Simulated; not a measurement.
# AlCu2Mn, PBE: a self-consistent calculation at fixed positions

Program: an electronic-structure code (development build), plane waves with its own PAW datasets. The cell matches entry 5910083 of the Crystallography Open Database, at 0.996 times its volume per atom.

## Input

Lengths are in Å, energies in eV and positions fractional. Keys for the starting density, mixing and convergence are left out.

```yaml
crystal:
  lattice:
    - [0.0, 2.97086151, 2.97086151]
    - [2.97086151, 0.0, 2.97086151]
    - [2.97086151, 2.97086151, 0.0]
  atoms:
    - { symbol: Al, position: [0.0, 0.0, 0.0] }
    - { symbol: Cu, position: [0.25, 0.25, 0.25] }
    - { symbol: Cu, position: [0.75, 0.75, 0.75] }
    - { symbol: Mn, position: [0.5, 0.5, 0.5] }
kpoints:
  mp_grid: { grid: [5, 5, 5], shift: [0.0, 0.0, 0.0] }
magnetization:
  spin_polarized: true
scf:
  occupations: { method: methfessel_paxton, width: 0.0377 }
hamiltonian:
  pseudopotentials: { kind: paw }
  xc: pbe
basis:
  ecutwfc: 420
```

## Result

- Free energy: -17687.1812 eV per cell, -4421.7953 eV per atom (its zero depends on the PAW datasets)
- Energy extrapolated to zero smearing: -17687.1813 eV per cell
- Valence electrons: 56
- k-points at the start of the run: 10
- Spin: collinear
- Total spin moment of the cell: about -3.5 μB

Electrons near each atom are the smooth valence density's integral over a sphere (radii in Å: Al 1.40, Cu 1.40, Mn 1.40). The spheres may overlap, only waves up to 11 Å⁻¹ are summed, and the values aren't ionic charges. The spin moments are the program's own, from other spheres that don't overlap.

| Atom | Electrons | Spin moment, μB |
|---|---|---|
| Al 1 | 2.38 | 0.06 |
| Cu 2 | 18.89 | -0.05 |
| Cu 3 | 18.89 | -0.05 |
| Mn 4 | 14.52 | -3.38 |

Long-wave Fourier components of the smooth valence density, as its integral over the cell times exp(-iG·r), in electrons:

| h k l | d, Å | Re | Im |
|---|---|---|---|
| 0 0 1 | 3.430 | -10.4 | 0.00 |
| 0 1 0 | 3.430 | -10.4 | 0.00 |
| 1 0 0 | 3.430 | -10.4 | 0.00 |
| 1 1 1 | 3.430 | -10.4 | 0.00 |
| 0 1 1 | 2.971 | -18.2 | 0.00 |
| 1 0 1 | 2.971 | -18.2 | 0.00 |
| 1 1 0 | 2.971 | -18.2 | 0.00 |
| 1 2 1 | 2.101 | 31.3 | 0.00 |
| 2 1 1 | 2.101 | 31.3 | 0.00 |
| 0 1 -1 | 2.101 | 31.3 | 0.00 |
| 1 0 -1 | 2.101 | 31.3 | 0.00 |
| 1 1 2 | 2.101 | 31.3 | 0.00 |
| 1 -1 0 | 2.101 | 31.3 | 0.00 |
| 0 1 2 | 1.792 | -6.83 | 0.00 |

This state isn't known to be the ground state.
